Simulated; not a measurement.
# YbO3Mn, HSE06: a self-consistent calculation at fixed positions

Program: an electronic-structure code (development build), plane waves with its own PAW datasets. The cell is a known structure type with other elements put in, at an estimated volume. It was generated, and needn't be a real material.

## Input

Lengths are in Å, energies in eV and positions fractional. Keys for the starting density, mixing and convergence are left out.

```yaml
crystal:
  lattice:
    - [3.711171, 0.0, 0.0]
    - [0.0, 3.711171, 0.0]
    - [0.0, 0.0, 3.711171]
  atoms:
    - { symbol: Yb, position: [0.0, 0.0, 0.0], spin: 1.0 }
    - { symbol: O, position: [0.5, 0.5, 0.0] }
    - { symbol: O, position: [0.0, 0.5, 0.5] }
    - { symbol: O, position: [0.5, 0.0, 0.5] }
    - { symbol: Mn, position: [0.5, 0.5, 0.5], spin: 4.5 }
kpoints:
  mp_grid: { grid: [3, 3, 3], shift: [0, 0, 0] }
magnetization:
  spin_polarized: true
scf:
  occupations: { method: fermi_dirac }
  lower_state_search: full
hamiltonian:
  pseudopotentials: { kind: paw }
  xc: hse06
basis:
  ecutwfc: 420
```

## Result

The hybrid ran on the mesh above. Its free energy and density were then corrected to a 5×5×5 mesh, by adding the change that a PBE run showed between the two meshes.

- Free energy: -19397.6414 eV per cell, -3879.5283 eV per atom (its zero depends on the PAW datasets)
- Valence electrons: 57
- Spin: collinear
- Total spin moment of the cell: about 3.1 μB

Electrons near each atom are the smooth valence density's integral over a sphere (radii in Å: Yb 1.40, O 0.95, Mn 1.40). The spheres may overlap, only waves up to 11 Å⁻¹ are summed, and the values aren't ionic charges. The spin moments are the program's own, from other spheres that don't overlap.

| Atom | Electrons | Spin moment, μB |
|---|---|---|
| Yb 1 | 21.79 | -0.69 |
| O 2 | 5.84 | 0.01 |
| O 3 | 5.84 | 0.01 |
| O 4 | 5.84 | 0.01 |
| Mn 5 | 16.46 | 3.12 |

Long-wave Fourier components of the smooth valence density, as the integral over the cell of the density times exp(-iG·r), in electrons:

| h k l | d, Å | Re | Im |
|---|---|---|---|
| 0 0 1 | 3.711 | 1.71 | 0.00 |
| 0 1 0 | 3.711 | 1.70 | 0.00 |
| 1 0 0 | 3.711 | 1.70 | 0.00 |
| 0 1 1 | 2.624 | 20.2 | 0.00 |
| 0 1 -1 | 2.624 | 20.2 | 0.00 |
| 1 0 1 | 2.624 | 20.2 | 0.00 |
| 1 0 -1 | 2.624 | 20.2 | 0.00 |
| 1 1 0 | 2.624 | 20.2 | 0.00 |
| 1 -1 0 | 2.624 | 20.2 | 0.00 |
| 1 1 1 | 2.143 | 14.8 | 0.00 |
| 1 1 -1 | 2.143 | 14.8 | 0.00 |
| 1 -1 1 | 2.143 | 14.8 | 0.00 |
| 1 -1 -1 | 2.143 | 14.8 | 0.00 |
| 0 0 2 | 1.856 | 26.0 | 0.00 |

This state isn't known to be the ground state. The atoms' spin moments are those before the correction to the finer mesh.
